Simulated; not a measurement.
# Co2Ce4H2, PBE: a self-consistent calculation at fixed positions

Program: an electronic-structure code (development build), plane waves with its own PAW datasets. The cell is a known structure type with other elements put in, at an estimated volume. It was generated, and needn't be a real material.

## Input

Lengths are in Å, energies in eV and positions fractional. Keys for the starting density, mixing and convergence are left out.

```yaml
crystal:
  lattice:
    - [1.94041602, 3.36089505, 0.0]
    - [-1.94041602, 3.36089505, 0.0]
    - [0.0, 0.0, 11.9687293]
  atoms:
    - { symbol: Co, position: [0.0, 0.0, 0.0], spin: 3.0 }
    - { symbol: Co, position: [0.0, 0.0, 0.5], spin: 3.0 }
    - { symbol: Ce, position: [0.33333, 0.33334, 0.1077], spin: 1.0 }
    - { symbol: Ce, position: [0.66666, 0.66667, 0.6077], spin: 1.0 }
    - { symbol: Ce, position: [0.33333, 0.33334, 0.3923], spin: 1.0 }
    - { symbol: Ce, position: [0.66667, 0.66667, 0.8923], spin: 1.0 }
    - { symbol: H, position: [0.33333, 0.33334, 0.25], spin: 0.0 }
    - { symbol: H, position: [0.66666, 0.66667, 0.75], spin: 0.0 }
kpoints:
  mp_grid: { grid: [5, 5, 2], shift: [0.0, 0.0, 0.0] }
magnetization:
  spin_polarized: true
scf:
  occupations: { method: fermi_dirac, width: 0.0127 }
hamiltonian:
  pseudopotentials: { kind: paw }
  xc: pbe
basis:
  ecutwfc: 420
```

## Result

- Free energy: -36582.1353 eV per cell, -4572.7669 eV per atom (its zero depends on the PAW datasets)
- Energy extrapolated to zero smearing: -36582.1318 eV per cell
- Valence electrons: 84
- k-points at the start of the run: 10
- Spin: collinear
- Total spin moment of the cell: about -0.4 μB

Electrons near each atom are the smooth valence density's integral over a sphere (radii in Å: Co 1.39, Ce 1.40, H 0.66). The spheres may overlap, only waves up to 11 Å⁻¹ are summed, and the values aren't ionic charges. The spin moments are the program's own, from other spheres that don't overlap.

| Atom | Electrons | Spin moment, μB |
|---|---|---|
| Co 1 | 17.25 | 0.00 |
| Co 2 | 17.25 | 0.00 |
| Ce 3 | 9.78 | -0.05 |
| Ce 4 | 9.78 | -0.05 |
| Ce 5 | 9.78 | -0.05 |
| Ce 6 | 9.78 | -0.05 |
| H 7 | 0.94 | 0.00 |
| H 8 | 0.94 | 0.00 |

Long-wave Fourier components of the smooth valence density, as its integral over the cell times exp(-iG·r), in electrons:

| h k l | d, Å | Re | Im |
|---|---|---|---|
| 0 0 2 | 5.984 | 37.6 | 0.00 |
| 0 1 0 | 3.361 | 15.0 | 0.00 |
| 1 0 0 | 3.361 | 15.0 | 0.00 |
| 1 1 0 | 3.361 | 15.0 | 0.00 |
| 0 1 1 | 3.236 | -12.6 | 0.00 |
| 0 1 -1 | 3.236 | 12.6 | 0.00 |
| 1 0 1 | 3.236 | -12.6 | 0.00 |
| 1 0 -1 | 3.236 | 12.6 | 0.00 |
| 1 1 1 | 3.236 | 12.6 | 0.00 |
| 1 1 -1 | 3.236 | -12.6 | 0.00 |
| 0 0 4 | 2.992 | 10.5 | 0.00 |
| 0 1 2 | 2.930 | 23.9 | 0.00 |
| 0 1 -2 | 2.930 | 23.9 | 0.00 |
| 1 0 2 | 2.930 | 23.9 | 0.00 |

This state isn't known to be the ground state. An open f shell has many self-consistent states, and a run often ends in a higher one.
